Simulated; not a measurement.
# KSm2LiO5Ga2Pd, r2SCAN: a self-consistent calculation at fixed positions

Program: an electronic-structure code (development build), plane waves with its own PAW datasets. The cell is a stack of two films. It was generated, and needn't be a real material.

## Input

Lengths are in Å, energies in eV and positions fractional. Keys for the starting density, mixing and convergence are left out.

```yaml
crystal:
  lattice:
    - [3.398234, 0.089701, 0.085163]
    - [1.137985, 6.525035, -0.092366]
    - [0.223308, -0.164747, 8.526396]
  atoms:
    - { symbol: K, position: [0.137176, 0.466268, 0.325438] }
    - { symbol: Sm, position: [0.349496, 0.934344, 0.111853] }
    - { symbol: Sm, position: [0.861804, 0.967919, 0.527181] }
    - { symbol: Li, position: [0.543148, 0.679916, 0.688575] }
    - { symbol: O, position: [0.516677, 0.799162, 0.387344] }
    - { symbol: O, position: [0.572921, 0.601487, 0.029876] }
    - { symbol: O, position: [0.780502, 0.155513, 0.238939] }
    - { symbol: O, position: [0.703175, 0.352777, 0.607257] }
    - { symbol: O, position: [0.981402, 0.671139, 0.674787] }
    - { symbol: Ga, position: [0.943779, 0.327463, 0.914797] }
    - { symbol: Ga, position: [0.942843, 0.742742, 0.910756] }
    - { symbol: Pd, position: [0.406888, 0.040236, 0.791075] }
kpoints:
  mp_grid: { grid: [5, 3, 2], shift: [0.5, 0.0, 0.5] }
magnetization:
  spin_polarized: false
scf:
  occupations: { method: gaussian, width: 0.0123 }
  lower_state_search: standard
hamiltonian:
  pseudopotentials: { kind: paw }
  xc: r2scan
basis:
  ecutwfc: 500
```

## Result

- Free energy: -35665.9669 eV per cell, -2972.1639 eV per atom (its zero depends on the PAW datasets)
- Energy extrapolated to zero smearing: -35665.9668 eV per cell
- Valence electrons: 118
- k-points at the start of the run: 15
- Spin: not polarised

Electrons near each atom are the smooth valence density's integral over a sphere (radii in Å: K 1.40, Sm 1.40, Li 1.40, O 0.95, Ga 1.40, Pd 1.40). The spheres may overlap, only waves up to 11 Å⁻¹ are summed, and the values aren't ionic charges.

| Atom | Electrons |
|---|---|
| K 1 | 7.86 |
| Sm 2 | 13.86 |
| Sm 3 | 13.82 |
| Li 4 | 5.29 |
| O 5 | 5.64 |
| O 6 | 5.64 |
| O 7 | 5.55 |
| O 8 | 5.40 |
| O 9 | 5.71 |
| Ga 10 | 11.79 |
| Ga 11 | 12.41 |
| Pd 12 | 17.43 |

Long-wave Fourier components of the smooth valence density, as its integral over the cell times exp(-iG·r), in electrons:

| h k l | d, Å | Re | Im |
|---|---|---|---|
| 0 0 1 | 8.513 | 11.5 | 15.6 |
| 0 1 0 | 6.489 | 21.0 | 10.6 |
| 0 1 -1 | 5.261 | -2.35 | -2.29 |
| 0 1 1 | 5.066 | -2.06 | 4.89 |
| 0 0 2 | 4.257 | 2.73 | 7.64 |
| 0 1 -2 | 3.625 | -6.95 | 16.3 |
| 0 1 2 | 3.497 | -1.50 | 2.28 |
| 1 0 0 | 3.328 | 4.78 | 8.06 |
| 0 2 0 | 3.244 | 6.44 | 6.80 |
| 1 1 0 | 3.234 | -11.7 | -8.72 |
| 1 0 1 | 3.162 | -4.74 | -3.67 |
| 0 2 -1 | 3.072 | -14.7 | 1.62 |
| 1 1 1 | 3.061 | -11.8 | -28.3 |
| 1 0 -1 | 3.041 | 4.82 | -13.6 |

This state isn't known to be the ground state.
